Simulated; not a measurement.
# Be2TaO3, r2SCAN: a self-consistent calculation at fixed positions

Program: an electronic-structure code (development build), plane waves with its own PAW datasets. The cell is a known structure type with other elements put in, then strained and with its atoms displaced. It was generated, and needn't be a real material.

## Input

Lengths are in Å, energies in eV and positions fractional. Keys for the starting density, mixing and convergence are left out.

```yaml
crystal:
  lattice:
    - [2.368231, 4.45029, 0.050704]
    - [-2.423486, 4.482192, 0.069862]
    - [-0.012883, 0.046807, 3.485413]
  atoms:
    - { symbol: Be, position: [0.326278, 0.342102, 0.487798] }
    - { symbol: Be, position: [0.670694, 0.663595, 0.493301] }
    - { symbol: Ta, position: [0.00132, 0.99954, 0.996808] }
    - { symbol: O, position: [0.498232, 0.505303, 0.987789] }
    - { symbol: O, position: [0.50025, 0.003568, 0.988893] }
    - { symbol: O, position: [0.004844, 0.498586, 0.011939] }
kpoints:
  mp_grid: { grid: [4, 4, 5], shift: [0.5, 0.5, 0.0] }
magnetization:
  spin_polarized: false
scf:
  occupations: { method: fermi_dirac, width: 0.0204 }
  lower_state_search: "off"
hamiltonian:
  pseudopotentials: { kind: paw }
  xc: r2scan
total_charge: -2
basis:
  ecutwfc: 500
```

## Result

- Free energy: -11813.1440 eV per cell, -1968.8573 eV per atom (its zero depends on the PAW datasets)
- Energy extrapolated to zero smearing: -11813.1404 eV per cell
- Valence electrons: 37
- k-points at the start of the run: 40
- Spin: not polarised

Electrons near each atom are the smooth valence density's integral over a sphere (radii in Å: Be 1.31, Ta 1.40, O 0.95). The spheres may overlap, only waves up to 11 Å⁻¹ are summed, and the values aren't ionic charges.

| Atom | Electrons |
|---|---|
| Be 1 | 1.46 |
| Be 2 | 1.44 |
| Ta 3 | 10.96 |
| O 4 | 5.67 |
| O 5 | 5.66 |
| O 6 | 5.66 |

Long-wave Fourier components of the smooth valence density, as its integral over the cell times exp(-iG·r), in electrons:

| h k l | d, Å | Re | Im |
|---|---|---|---|
| 1 1 0 | 4.465 | 2.95 | 0.08 |
| 0 1 0 | 4.245 | 2.80 | 0.05 |
| 1 0 0 | 4.200 | 2.90 | -0.29 |
| 0 0 1 | 3.484 | 20.6 | 0.41 |
| 1 1 1 | 2.783 | 1.75 | 0.56 |
| 0 1 1 | 2.719 | 1.64 | 0.45 |
| 1 1 -1 | 2.712 | 1.54 | -0.41 |
| 1 0 1 | 2.690 | 1.49 | -1.02 |
| 1 0 -1 | 2.674 | 1.48 | 0.59 |
| 0 1 -1 | 2.668 | 1.54 | -0.39 |
| 1 2 0 | 2.543 | 1.77 | 0.34 |
| 2 1 0 | 2.514 | 1.70 | 0.08 |
| 1 -1 0 | 2.396 | 1.38 | 0.19 |
| 2 2 0 | 2.232 | 14.7 | -0.52 |

This state isn't known to be the ground state.
